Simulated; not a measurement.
# S2CuSc, PBEsol: a self-consistent calculation at fixed positions

Program: an electronic-structure code (development build), plane waves with its own PAW datasets. The cell is strained, with displaced atoms. It was generated, and needn't be a real material.

## Input

Lengths are in Å, energies in eV and positions fractional. Keys for the starting density, mixing and convergence are left out.

```yaml
crystal:
  lattice:
    - [1.847871, 3.173599, 0.000869]
    - [-1.849951, 3.1748, -0.001586]
    - [0.004009, -0.000676, 6.037927]
  atoms:
    - { symbol: S, position: [0.282569, 0.361615, 0.776416] }
    - { symbol: S, position: [0.742822, 0.63349, 0.246878] }
    - { symbol: Cu, position: [0.329477, 0.330728, 0.383316], spin: 1, spin_axis: [1.0, 0.0, 0.0] }
    - { symbol: Sc, position: [0.02152, 0.031146, 0.973602] }
kpoints:
  mp_grid: { grid: [6, 6, 3], shift: [0.0, 0.0, 0.0] }
magnetization:
  noncollinear: true
  spin_orbit: false
  spin_spiral: { q: [-0.147, 0.174, -0.197] }
scf:
  occupations: { method: gaussian, width: 0.0678 }
hamiltonian:
  pseudopotentials: { kind: paw }
  xc: pbesol
basis:
  ecutwfc: 420
```

## Result

- Free energy: -10474.6077 eV per cell, -2618.6519 eV per atom (its zero depends on the PAW datasets)
- Energy extrapolated to zero smearing: -10474.6077 eV per cell
- Valence electrons: 42
- k-points at the start of the run: 56
- Spin: spinor wavefunctions, with every site's spin moment under 0.01 μB

Electrons near each atom are the smooth valence density's integral over a sphere (radii in Å: S 1.32, Cu 1.40, Sc 1.40). The spheres may overlap, only waves up to 11 Å⁻¹ are summed, and the values aren't ionic charges.

| Atom | Electrons |
|---|---|
| S 1 | 5.55 |
| S 2 | 5.66 |
| Cu 3 | 18.88 |
| Sc 4 | 9.83 |

Long-wave Fourier components of the smooth valence density, as the integral over the cell of the density times exp(-iG·r), in electrons:

| h k l | d, Å | Re | Im |
|---|---|---|---|
| 0 0 1 | 6.038 | -3.05 | -10.3 |
| 0 1 0 | 3.196 | -4.65 | -14.4 |
| 1 0 0 | 3.194 | -1.27 | -14.0 |
| 1 1 0 | 3.174 | -5.65 | 10.7 |
| 0 0 2 | 3.019 | 2.34 | 17.4 |
| 0 1 -1 | 2.826 | 15.1 | 2.05 |
| 1 0 1 | 2.825 | 7.27 | 13.2 |
| 0 1 1 | 2.823 | 5.99 | 13.4 |
| 1 0 -1 | 2.822 | 14.3 | 2.95 |
| 1 1 -1 | 2.810 | 5.94 | -16.6 |
| 1 1 1 | 2.809 | 15.7 | -4.26 |
| 0 1 -2 | 2.196 | -6.11 | 2.71 |
| 1 0 2 | 2.195 | 15.5 | -6.09 |
| 0 1 2 | 2.193 | 16.5 | -6.57 |

This state isn't known to be the ground state.
